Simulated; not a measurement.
# LiCs2IrO6, r2SCAN: a self-consistent calculation at fixed positions

Program: an electronic-structure code (development build), plane waves with its own PAW datasets. The cell is a known structure type with other elements put in, at an estimated volume. It was generated, and needn't be a real material.

## Input

Lengths are in Å, energies in eV and positions fractional. Keys for the starting density, mixing and convergence are left out.

```yaml
crystal:
  lattice:
    - [0.0, 4.182871, 4.182871]
    - [4.182871, 0.0, 4.182871]
    - [4.182871, 4.182871, 0.0]
  atoms:
    - { symbol: Li, position: [0.5, 0.5, 0.5] }
    - { symbol: Cs, position: [0.25, 0.25, 0.25] }
    - { symbol: Cs, position: [0.75, 0.75, 0.75] }
    - { symbol: Ir, position: [0.0, 0.0, 0.0] }
    - { symbol: O, position: [0.767, 0.233, 0.233] }
    - { symbol: O, position: [0.233, 0.767, 0.233] }
    - { symbol: O, position: [0.233, 0.767, 0.767] }
    - { symbol: O, position: [0.767, 0.233, 0.767] }
    - { symbol: O, position: [0.233, 0.233, 0.767] }
    - { symbol: O, position: [0.767, 0.767, 0.233] }
kpoints:
  mp_grid: { grid: [4, 4, 4], shift: [0.0, 0.0, 0.0] }
magnetization:
  spin_polarized: false
scf:
  occupations: { method: tetrahedron }
  lower_state_search: "off"
hamiltonian:
  pseudopotentials: { kind: paw }
  xc: r2scan
basis:
  ecutwfc: 500
```

## Result

- Free energy: -26931.6406 eV per cell, -2693.1641 eV per atom (its zero depends on the PAW datasets)
- Valence electrons: 74
- k-points at the start of the run: 8
- Spin: not polarised

Electrons near each atom are the smooth valence density's integral over a sphere (radii in Å: Li 1.40, Cs 1.40, Ir 1.40, O 0.95). The spheres may overlap, only waves up to 11 Å⁻¹ are summed, and the values aren't ionic charges.

| Atom | Electrons |
|---|---|
| Li 1 | 2.73 |
| Cs 2 | 6.73 |
| Cs 3 | 6.73 |
| Ir 4 | 16.56 |
| O 5 | 5.57 |
| O 6 | 5.57 |
| O 7 | 5.57 |
| O 8 | 5.57 |
| O 9 | 5.57 |
| O 10 | 5.57 |

Long-wave Fourier components of the smooth valence density, as its integral over the cell times exp(-iG·r), in electrons:

| h k l | d, Å | Re | Im |
|---|---|---|---|
| 0 0 1 | 4.830 | 14.3 | 0.00 |
| 0 1 0 | 4.830 | 14.3 | 0.00 |
| 1 0 0 | 4.830 | 14.3 | 0.00 |
| 1 1 1 | 4.830 | 14.3 | 0.00 |
| 0 1 1 | 4.183 | 15.1 | 0.00 |
| 1 0 1 | 4.183 | 15.1 | 0.00 |
| 1 1 0 | 4.183 | 15.1 | 0.00 |
| 0 1 -1 | 2.958 | 8.56 | 0.00 |
| 1 0 -1 | 2.958 | 8.56 | 0.00 |
| 1 1 2 | 2.958 | 8.56 | 0.00 |
| 1 2 1 | 2.958 | 8.56 | 0.00 |
| 1 -1 0 | 2.958 | 8.56 | 0.00 |
| 2 1 1 | 2.958 | 8.56 | 0.00 |
| 0 1 2 | 2.522 | 5.45 | 0.00 |

This state isn't known to be the ground state.
